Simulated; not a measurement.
# Gd2MoC3, PBEsol: a self-consistent calculation at fixed positions

Program: an electronic-structure code (development build), plane waves with its own PAW datasets. The cell is a crystal's, with a point defect. It was generated, and needn't be a real material.

## Input

Lengths are in Å, energies in eV and positions fractional. Keys for the starting density, mixing and convergence are left out.

```yaml
crystal:
  lattice:
    - [-0.004827, 3.455226, -0.0223]
    - [6.001438, -1.736146, 0.010579]
    - [2.283939, 0.031912, -5.374145]
  atoms:
    - { symbol: Gd, position: [0.42225, 0.81419, 0.823133] }
    - { symbol: Gd, position: [0.588609, 0.172346, 0.21536] }
    - { symbol: Mo, position: [0.146296, 0.328382, 0.689086] }
    - { symbol: C, position: [0.310645, 0.475989, 0.267582] }
    - { symbol: C, position: [0.802524, 0.494502, 0.733281] }
    - { symbol: C, position: [0.977819, 0.974124, 0.958528] }
kpoints:
  mp_grid: { grid: [6, 3, 4], shift: [0.0, 0.5, 0.5] }
magnetization:
  spin_polarized: false
scf:
  occupations: { method: fermi_dirac, width: 0.0117 }
  lower_state_search: "off"
hamiltonian:
  pseudopotentials: { kind: paw }
  xc: pbesol
total_charge: 1
basis:
  ecutwfc: 420
```

## Result

- Free energy: -24085.1582 eV per cell, -4014.1930 eV per atom (its zero depends on the PAW datasets)
- Energy extrapolated to zero smearing: -24085.1326 eV per cell
- Valence electrons: 61
- k-points at the start of the run: 36
- Spin: not polarised

Electrons near each atom are the smooth valence density's integral over a sphere (radii in Å: Gd 1.40, Mo 1.40, C 1.06). The spheres may overlap, only waves up to 11 Å⁻¹ are summed, and the values aren't ionic charges.

| Atom | Electrons |
|---|---|
| Gd 1 | 15.93 |
| Gd 2 | 15.73 |
| Mo 3 | 12.84 |
| C 4 | 3.26 |
| C 5 | 3.72 |
| C 6 | 3.61 |

Long-wave Fourier components of the smooth valence density, as its integral over the cell times exp(-iG·r), in electrons:

| h k l | d, Å | Re | Im |
|---|---|---|---|
| 0 1 0 | 5.521 | 3.82 | -9.57 |
| 0 0 1 | 5.374 | 8.21 | 10.3 |
| 0 1 1 | 4.935 | -5.74 | 1.89 |
| 1 -1 0 | 3.305 | -12.1 | 8.71 |
| 1 0 0 | 3.290 | -11.9 | -5.42 |
| 0 1 -1 | 3.265 | 20.2 | 9.75 |
| 1 0 1 | 2.982 | 5.46 | 8.49 |
| 0 2 1 | 2.973 | -21.9 | -3.87 |
| 1 -1 -1 | 2.956 | 8.77 | -3.77 |
| 0 1 2 | 2.904 | -13.9 | 12.5 |
| 0 2 0 | 2.760 | -10.1 | 6.09 |
| 1 -1 1 | 2.692 | -16.4 | 2.10 |
| 0 0 2 | 2.687 | -21.4 | 0.05 |
| 1 0 -1 | 2.658 | -15.0 | -4.71 |

This state isn't known to be the ground state.
